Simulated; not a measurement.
# Hg2, PBE with spin-orbit coupling: a self-consistent calculation at fixed positions

Program: an electronic-structure code (development build), plane waves with its own PAW datasets. The cell is strained, with displaced atoms. It was generated, and needn't be a real material.

## Input

Lengths are in Å, energies in eV and positions fractional. Keys for the starting density, mixing and convergence are left out.

```yaml
crystal:
  lattice:
    - [2.031755, -0.720516, -2.805975]
    - [1.019969, 2.816166, 0.019283]
    - [3.002157, -2.073263, 2.749728]
  atoms:
    - { symbol: Hg, position: [0.982816, 0.015579, 0.993711] }
    - { symbol: Hg, position: [0.541559, 0.539132, 0.503463] }
kpoints:
  mp_grid: { grid: [5, 6, 4], shift: [0.5, 0.0, 0.5] }
magnetization:
  noncollinear: true
  spin_orbit: true
scf:
  occupations: { method: methfessel_paxton, width: 0.0127 }
hamiltonian:
  pseudopotentials: { kind: paw_fr }
  xc: pbe
basis:
  ecutwfc: 420
```

## Result

- Free energy: -27707.9820 eV per cell, -13853.9910 eV per atom (its zero depends on the PAW datasets)
- Energy extrapolated to zero smearing: -27707.9819 eV per cell
- Valence electrons: 40
- k-points at the start of the run: 60
- Spin: spinor wavefunctions, with every site's spin moment under 0.01 μB

Electrons near each atom are the smooth valence density's integral over a sphere (radii in Å: Hg 1.40). The spheres may overlap, only waves up to 11 Å⁻¹ are summed, and the values aren't ionic charges.

| Atom | Electrons |
|---|---|
| Hg 1 | 18.56 |
| Hg 2 | 18.56 |

Long-wave Fourier components of the smooth valence density, as its integral over the cell times exp(-iG·r), in electrons:

| h k l | d, Å | Re | Im |
|---|---|---|---|
| 0 0 1 | 4.477 | -0.01 | 0.97 |
| 1 0 0 | 3.538 | 0.40 | 5.16 |
| 0 1 0 | 2.935 | 0.31 | 1.79 |
| 1 0 -1 | 2.787 | 23.0 | -1.97 |
| 1 0 1 | 2.765 | 22.6 | -1.53 |
| 0 1 -1 | 2.715 | 22.4 | -4.09 |
| 1 -1 0 | 2.262 | 18.3 | 1.75 |
| 0 1 1 | 2.257 | 18.1 | -2.97 |
| 1 1 0 | 2.256 | 17.3 | -4.39 |
| 0 0 2 | 2.239 | 18.2 | 0.32 |
| 1 1 -1 | 2.156 | 1.00 | 3.80 |
| 1 -1 1 | 2.151 | -0.26 | 2.43 |
| 0 1 -2 | 1.980 | 0.04 | 0.18 |
| 1 -1 -1 | 1.908 | -0.10 | 1.14 |

This state isn't known to be the ground state.
